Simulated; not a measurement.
# NC3SiH7, B3LYP5: a self-consistent calculation at fixed positions

Program: an electronic-structure code (development build), plane waves with its own PAW datasets. The system is an isolated atom, molecule or cluster in a periodic box.

## Input

Lengths are in Å, energies in eV and positions fractional. Keys for the starting density, mixing and convergence are left out.

```yaml
crystal:
  lattice:
    - [14.041965, 0.0, 0.0]
    - [0.0, 13.101278, 0.0]
    - [0.0, 0.0, 15.420598]
  atoms:
    - { symbol: "N", position: [0.380267648, 0.398256574, 0.356805965] }
    - { symbol: C, position: [0.434123233, 0.456165973, 0.424352416] }
    - { symbol: Si, position: [0.488402757, 0.51107336, 0.488043739] }
    - { symbol: C, position: [0.556136505, 0.58025641, 0.57625109] }
    - { symbol: C, position: [0.606931796, 0.504177533, 0.638110545] }
    - { symbol: H, position: [0.345354428, 0.454067706, 0.323368915] }
    - { symbol: H, position: [0.431451457, 0.370151282, 0.314479032] }
    - { symbol: H, position: [0.508898122, 0.626865022, 0.610250242] }
    - { symbol: H, position: [0.609250572, 0.629848718, 0.547068077] }
    - { symbol: H, position: [0.558730692, 0.456758074, 0.669190288] }
    - { symbol: H, position: [0.654645572, 0.458104571, 0.597352689] }
    - { symbol: H, position: [0.64509386, 0.543836748, 0.685520968] }
kpoints:
  mp_grid: { grid: [1, 1, 1], shift: [0, 0, 0] }
magnetization:
  spin_polarized: false
scf:
  occupations: { method: fermi_dirac, width: 0.0143 }
hamiltonian:
  pseudopotentials: { kind: paw }
  xc: b3lyp5
basis:
  ecutwfc: 420
```

## Result

- Free energy: -1885.5003 eV per cell, -157.1250 eV per atom (its zero depends on the PAW datasets)
- Valence electrons: 28
- k-points at the start of the run: 1
- Spin: not polarised

Electrons near each atom are the smooth valence density's integral over a sphere (radii in Å: N 1.02, C 1.06, Si 1.40, H 0.66). The spheres may overlap, only waves up to 11 Å⁻¹ are summed, and the values aren't ionic charges.

| Atom | Electrons |
|---|---|
| N 1 | 5.36 |
| C 2 | 4.26 |
| Si 3 | 4.59 |
| C 4 | 4.51 |
| C 5 | 4.70 |
| H 6 | 0.96 |
| H 7 | 0.93 |
| H 8 | 0.94 |
| H 9 | 0.88 |
| H 10 | 0.95 |
| H 11 | 0.87 |
| H 12 | 0.94 |

Long-wave Fourier components of the smooth valence density, as its integral over the cell times exp(-iG·r), in electrons:

| h k l | d, Å | Re | Im |
|---|---|---|---|
| 0 0 1 | 15.421 | -20.6 | 0.18 |
| 1 0 0 | 14.042 | -22.8 | -0.21 |
| 0 1 0 | 13.101 | -24.4 | -1.75 |
| 1 0 1 | 10.382 | 8.72 | -0.45 |
| 1 0 -1 | 10.382 | 25.7 | 0.31 |
| 0 1 1 | 9.984 | 13.1 | -0.39 |
| 0 1 -1 | 9.984 | 23.1 | 1.15 |
| 1 1 0 | 9.579 | 15.9 | 0.57 |
| 1 -1 0 | 9.579 | 24.0 | -1.17 |
| 1 1 1 | 8.137 | -1.04 | 2.83 |
| 1 1 -1 | 8.137 | -23.7 | -2.10 |
| 1 -1 1 | 8.137 | -14.4 | -0.81 |
| 1 -1 -1 | 8.137 | -21.2 | 1.16 |
| 0 0 2 | 7.710 | 4.95 | -0.66 |

This state isn't known to be the ground state.
